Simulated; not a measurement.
# Ge2Cu2Yb, PBE: a self-consistent calculation at fixed positions

Program: an electronic-structure code (development build), plane waves with its own PAW datasets. The cell is a known structure type with other elements put in, then strained and with its atoms displaced. It was generated, and needn't be a real material.

## Input

Lengths are in Å, energies in eV and positions fractional. Keys for the starting density, mixing and convergence are left out.

```yaml
crystal:
  lattice:
    - [-0.000316, 3.896379, -0.008192]
    - [3.929527, -0.000316, -0.005946]
    - [1.97265, 1.959116, -5.281125]
  atoms:
    - { symbol: Ge, position: [0.374222, 0.377761, 0.225503] }
    - { symbol: Ge, position: [0.614044, 0.618728, 0.772721] }
    - { symbol: Cu, position: [0.743148, 0.243322, 0.510206] }
    - { symbol: Cu, position: [0.236802, 0.763349, 0.503863] }
    - { symbol: Yb, position: [0.005515, 0.986728, 0.008738] }
kpoints:
  mp_grid: { grid: [5, 5, 4], shift: [0.0, 0.5, 0.5] }
magnetization:
  spin_polarized: false
scf:
  occupations: { method: fermi_dirac }
  lower_state_search: "off"
hamiltonian:
  pseudopotentials: { kind: paw }
  xc: pbe
basis:
  ecutwfc: 420
```

## Result

- Free energy: -35637.2169 eV per cell, -7127.4434 eV per atom (its zero depends on the PAW datasets)
- Energy extrapolated to zero smearing: -35637.1474 eV per cell
- Valence electrons: 90
- k-points at the start of the run: 50
- Spin: not polarised

Electrons near each atom are the smooth valence density's integral over a sphere (radii in Å: Ge 1.40, Cu 1.40, Yb 1.40). The spheres may overlap, only waves up to 11 Å⁻¹ are summed, and the values aren't ionic charges.

| Atom | Electrons |
|---|---|
| Ge 1 | 13.29 |
| Ge 2 | 13.31 |
| Cu 3 | 18.79 |
| Cu 4 | 18.80 |
| Yb 5 | 22.04 |

Long-wave Fourier components of the smooth valence density, as the integral over the cell of the density times exp(-iG·r), in electrons:

| h k l | d, Å | Re | Im |
|---|---|---|---|
| 0 0 1 | 5.274 | -10.2 | 0.41 |
| 0 1 1 | 3.686 | -0.02 | 0.34 |
| 0 1 0 | 3.679 | 4.56 | 1.31 |
| 1 0 1 | 3.660 | 0.06 | -2.38 |
| 1 0 0 | 3.650 | 3.19 | -1.18 |
| 1 -1 0 | 2.767 | 6.07 | -3.71 |
| 1 1 1 | 2.767 | 5.90 | 0.95 |
| 0 0 2 | 2.637 | 25.0 | -4.27 |
| 0 1 2 | 2.624 | 24.5 | -0.27 |
| 0 1 -1 | 2.616 | 22.8 | 2.08 |
| 1 0 2 | 2.616 | 25.3 | -1.78 |
| 1 0 -1 | 2.605 | 25.0 | 0.61 |
| 1 1 2 | 2.455 | 44.4 | -1.85 |
| 1 -1 1 | 2.451 | 42.5 | -1.34 |

This state isn't known to be the ground state.
